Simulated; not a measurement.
# CuSnLi2, PBE: a self-consistent calculation at fixed positions

Program: an electronic-structure code (development build), plane waves with its own PAW datasets. The cell is a crystal's, with a point defect. It was generated, and needn't be a real material.

## Input

Lengths are in Å, energies in eV and positions fractional. Keys for the starting density, mixing and convergence are left out.

```yaml
crystal:
  lattice:
    - [-0.024284, 3.136833, 3.175198]
    - [3.124019, 0.033855, 3.117059]
    - [3.161531, 3.116206, -0.003656]
  atoms:
    - { symbol: Cu, position: [0.476989, 0.503853, 0.507898] }
    - { symbol: Sn, position: [0.974839, 0.999927, 0.001442] }
    - { symbol: Li, position: [0.743467, 0.758873, 0.735694] }
    - { symbol: Li, position: [0.285227, 0.242364, 0.242943] }
kpoints:
  mp_grid: { grid: [5, 5, 5], shift: [0.5, 0.5, 0.5] }
magnetization:
  spin_polarized: false
scf:
  occupations: { method: fermi_dirac }
  lower_state_search: "off"
hamiltonian:
  pseudopotentials: { kind: paw }
  xc: pbe
basis:
  ecutwfc: 420
```

## Result

- Free energy: -13059.4539 eV per cell, -3264.8635 eV per atom (its zero depends on the PAW datasets)
- Energy extrapolated to zero smearing: -13059.4336 eV per cell
- Valence electrons: 39
- k-points at the start of the run: 63
- Spin: not polarised

Electrons near each atom are the smooth valence density's integral over a sphere (radii in Å: Cu 1.40, Sn 1.40, Li 1.40). The spheres may overlap, only waves up to 11 Å⁻¹ are summed, and the values aren't ionic charges.

| Atom | Electrons |
|---|---|
| Cu 1 | 18.31 |
| Sn 2 | 12.35 |
| Li 3 | 2.98 |
| Li 4 | 3.03 |

Long-wave Fourier components of the smooth valence density, as the integral over the cell of the density times exp(-iG·r), in electrons:

| h k l | d, Å | Re | Im |
|---|---|---|---|
| 1 0 0 | 3.662 | -6.77 | -0.73 |
| 0 0 1 | 3.630 | -6.35 | 0.69 |
| 1 1 1 | 3.625 | -5.90 | 0.28 |
| 0 1 0 | 3.573 | -6.07 | 0.38 |
| 0 1 1 | 3.154 | 19.5 | -1.43 |
| 1 1 0 | 3.147 | 19.3 | 3.51 |
| 1 0 1 | 3.109 | 19.2 | 2.75 |
| 1 0 -1 | 2.250 | 21.2 | 2.91 |
| 2 1 1 | 2.231 | 20.7 | 4.08 |
| 1 1 2 | 2.219 | 21.2 | 1.21 |
| 1 -1 0 | 2.209 | 20.9 | 2.72 |
| 1 2 1 | 2.206 | 21.1 | 1.35 |
| 0 1 -1 | 2.193 | 21.1 | 0.15 |
| 2 1 0 | 1.915 | -5.36 | -1.46 |

This state isn't known to be the ground state.
